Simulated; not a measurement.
# Ti4O6, PBE: a self-consistent calculation at fixed positions

Program: an electronic-structure code (development build), plane waves with its own PAW datasets. The cell is strained, with displaced atoms. It was generated, and needn't be a real material.

## Input

Lengths are in Å, energies in eV and positions fractional. Keys for the starting density, mixing and convergence are left out.

```yaml
crystal:
  lattice:
    - [5.48613403, -0.10688239, 0.05264976]
    - [2.91213753, 4.47992959, 0.10249386]
    - [3.01118757, 1.6154095, 4.4129059]
  atoms:
    - { symbol: Ti, position: [0.10063976, 0.09147789, 0.10420442] }
    - { symbol: Ti, position: [0.40569832, 0.39563431, 0.39088386] }
    - { symbol: Ti, position: [0.90390914, 0.89875869, 0.89153428] }
    - { symbol: Ti, position: [0.58188428, 0.60150788, 0.59393658] }
    - { symbol: O, position: [0.68849083, 0.78980806, 0.2559932] }
    - { symbol: O, position: [0.24917442, 0.69684932, 0.79910768] }
    - { symbol: O, position: [0.80130954, 0.2277745, 0.70612662] }
    - { symbol: O, position: [0.29163533, 0.20531853, 0.7379682] }
    - { symbol: O, position: [0.75781647, 0.30431066, 0.20651793] }
    - { symbol: O, position: [0.20082961, 0.74250638, 0.29654106] }
kpoints:
  mp_grid: { grid: [4, 4, 4], shift: [0.0, 0.5, 0.0] }
magnetization:
  spin_polarized: false
scf:
  occupations: { method: fermi_dirac }
  lower_state_search: "off"
hamiltonian:
  pseudopotentials: { kind: paw }
  xc: pbe
basis:
  ecutwfc: 420
```

## Result

- Free energy: -13389.7727 eV per cell, -1338.9773 eV per atom (its zero depends on the PAW datasets)
- Energy extrapolated to zero smearing: -13389.7405 eV per cell
- Valence electrons: 84
- k-points at the start of the run: 32
- Spin: not polarised

Electrons near each atom are the smooth valence density's integral over a sphere (radii in Å: Ti 1.40, O 0.95). The spheres may overlap, only waves up to 11 Å⁻¹ are summed, and the values aren't ionic charges.

| Atom | Electrons |
|---|---|
| Ti 1 | 15.06 |
| Ti 2 | 15.41 |
| Ti 3 | 15.48 |
| Ti 4 | 15.27 |
| O 5 | 6.28 |
| O 6 | 6.36 |
| O 7 | 6.42 |
| O 8 | 6.23 |
| O 9 | 6.27 |
| O 10 | 6.41 |

Long-wave Fourier components of the smooth valence density, as its integral over the cell times exp(-iG·r), in electrons:

| h k l | d, Å | Re | Im |
|---|---|---|---|
| 1 1 1 | 4.551 | -1.93 | 0.31 |
| 1 0 0 | 4.359 | -0.43 | -1.05 |
| 0 0 1 | 4.356 | -0.86 | -0.55 |
| 0 1 0 | 4.211 | 0.20 | 0.41 |
| 1 0 1 | 3.829 | 20.8 | 1.11 |
| 0 1 1 | 3.820 | 19.1 | 1.88 |
| 1 1 0 | 3.693 | 21.0 | 0.23 |
| 1 1 2 | 2.788 | -30.2 | -1.08 |
| 2 1 1 | 2.739 | -28.4 | -3.92 |
| 1 2 1 | 2.661 | -28.4 | -0.83 |
| 1 0 -1 | 2.649 | 18.1 | -0.75 |
| 1 -1 0 | 2.628 | 17.9 | 1.07 |
| 0 1 -1 | 2.585 | 17.0 | -0.96 |
| 2 1 2 | 2.380 | -0.93 | 1.33 |

This state isn't known to be the ground state.
